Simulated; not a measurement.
# Yb2Cr2O8, PBE: a self-consistent calculation at fixed positions

Program: an electronic-structure code (development build), plane waves with its own PAW datasets. The cell is a known structure type with other elements put in, at an estimated volume. It was generated, and needn't be a real material.

## Input

Lengths are in Å, energies in eV and positions fractional. Keys for the starting density, mixing and convergence are left out.

```yaml
crystal:
  lattice:
    - [-3.417998, 3.417998, 2.995421]
    - [3.417998, -3.417998, 2.995421]
    - [3.417998, 3.417998, -2.995421]
  atoms:
    - { symbol: Yb, position: [0.0, 0.0, 0.0] }
    - { symbol: Yb, position: [0.75, 0.25, 0.5] }
    - { symbol: Cr, position: [0.5, 0.5, 0.0] }
    - { symbol: Cr, position: [0.25, 0.75, 0.5] }
    - { symbol: O, position: [0.514, 0.332, 0.182] }
    - { symbol: O, position: [0.082, 0.4, 0.318] }
    - { symbol: O, position: [0.15, 0.332, 0.818] }
    - { symbol: O, position: [0.082, 0.764, 0.682] }
    - { symbol: O, position: [0.236, 0.918, 0.318] }
    - { symbol: O, position: [0.668, 0.486, 0.818] }
    - { symbol: O, position: [0.6, 0.918, 0.682] }
    - { symbol: O, position: [0.668, 0.85, 0.182] }
kpoints:
  mp_grid: { grid: [4, 4, 4], shift: [0.5, 0.5, 0.5] }
magnetization:
  spin_polarized: false
scf:
  occupations: { method: fermi_dirac, width: 0.0348 }
  lower_state_search: "off"
hamiltonian:
  pseudopotentials: { kind: paw }
  xc: pbe
basis:
  ecutwfc: 420
```

## Result

- Free energy: -38893.1395 eV per cell, -3241.0950 eV per atom (its zero depends on the PAW datasets)
- Energy extrapolated to zero smearing: -38893.1243 eV per cell
- Valence electrons: 124
- k-points at the start of the run: 11
- Spin: not polarised

Electrons near each atom are the smooth valence density's integral over a sphere (radii in Å: Yb 1.40, Cr 1.40, O 0.95). The spheres may overlap, only waves up to 11 Å⁻¹ are summed, and the values aren't ionic charges.

| Atom | Electrons |
|---|---|
| Yb 1 | 22.34 |
| Yb 2 | 22.34 |
| Cr 3 | 17.76 |
| Cr 4 | 17.76 |
| O 5 | 5.85 |
| O 6 | 5.85 |
| O 7 | 5.85 |
| O 8 | 5.85 |
| O 9 | 5.85 |
| O 10 | 5.85 |
| O 11 | 5.85 |
| O 12 | 5.85 |

Long-wave Fourier components of the smooth valence density, as its integral over the cell times exp(-iG·r), in electrons:

| h k l | d, Å | Re | Im |
|---|---|---|---|
| 1 0 -1 | 4.505 | 6.49 | -6.49 |
| 0 1 0 | 4.505 | 6.49 | -6.49 |
| 0 1 -1 | 4.505 | 6.49 | 6.49 |
| 1 0 0 | 4.505 | 6.49 | 6.49 |
| 1 -1 1 | 3.418 | 61.7 | 0.00 |
| 1 -1 -1 | 3.418 | 61.7 | 0.00 |
| 2 -1 0 | 2.723 | 0.06 | -0.06 |
| 2 -1 -1 | 2.723 | 0.06 | 0.06 |
| 0 1 1 | 2.723 | 0.06 | 0.06 |
| 0 1 -2 | 2.723 | 0.06 | -0.06 |
| 1 0 1 | 2.723 | 0.06 | -0.06 |
| 1 0 -2 | 2.723 | 0.06 | 0.06 |
| 1 -2 0 | 2.723 | 0.06 | -0.06 |
| 1 -2 1 | 2.723 | 0.06 | 0.06 |

This state isn't known to be the ground state.
